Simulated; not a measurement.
# AuCo, a composed functional: a self-consistent calculation at fixed positions

Program: an electronic-structure code (development build), plane waves with its own PAW datasets. The cell is a known structure type with other elements put in, then strained and with its atoms displaced. It was generated, and needn't be a real material.

## Input

Lengths are in Å, energies in eV and positions fractional. Keys for the starting density, mixing and convergence are left out.

```yaml
crystal:
  lattice:
    - [-0.024257, 2.229198, 2.115572]
    - [2.205709, -0.007867, 2.099182]
    - [2.208427, 2.215526, -0.010585]
  atoms:
    - { symbol: Au, position: [0.483167, 0.520537, 0.489427] }
    - { symbol: Co, position: [0.018911, 0.980564, 0.97956] }
kpoints:
  mp_grid: { grid: [4, 4, 4], shift: [0, 0, 0] }
magnetization:
  spin_polarized: false
scf:
  occupations: { method: fermi_dirac }
hamiltonian:
  pseudopotentials: { kind: paw }
  xc:
    exchange: hjs_pbesol
    correlation: pbesol
    exx: { coeff: 0.24, omega: 0.212 }
basis:
  ecutwfc: 420
```

## Result

The hybrid ran on the mesh above. Its free energy and density were then corrected to a 7×7×7 mesh, by adding the change that a PBEsol run showed between the two meshes.

- Free energy: -18138.8278 eV per cell, -9069.4139 eV per atom (its zero depends on the PAW datasets)
- Valence electrons: 36
- k-points at the start of the run: 36
- Spin: not polarised

Electrons near each atom are the smooth valence density's integral over a sphere (radii in Å: Au 1.40, Co 1.39). The spheres may overlap, only waves up to 11 Å⁻¹ are summed, and the values aren't ionic charges.

| Atom | Electrons |
|---|---|
| Au 1 | 19.25 |
| Co 2 | 19.17 |

Long-wave Fourier components of the smooth valence density, as its integral over the cell times exp(-iG·r), in electrons:

| h k l | d, Å | Re | Im |
|---|---|---|---|
| 1 0 0 | 2.543 | 1.67 | -2.42 |
| 0 0 1 | 2.522 | 1.66 | 0.83 |
| 0 1 0 | 2.517 | 1.73 | 2.66 |
| 1 1 1 | 2.506 | 1.67 | 1.09 |
| 1 0 1 | 2.226 | 18.7 | 1.52 |
| 0 1 1 | 2.219 | 18.4 | 2.09 |
| 1 1 0 | 2.112 | 17.8 | -0.14 |
| 1 -1 0 | 1.579 | 11.6 | -0.81 |
| 1 1 2 | 1.564 | 11.5 | 2.40 |
| 1 0 -1 | 1.540 | 11.2 | -1.65 |
| 2 1 1 | 1.534 | 11.3 | 0.69 |
| 0 1 -1 | 1.530 | 11.2 | -0.82 |
| 1 2 1 | 1.521 | 10.9 | 1.49 |
| 2 0 1 | 1.341 | 3.53 | -1.40 |

This state isn't known to be the ground state.
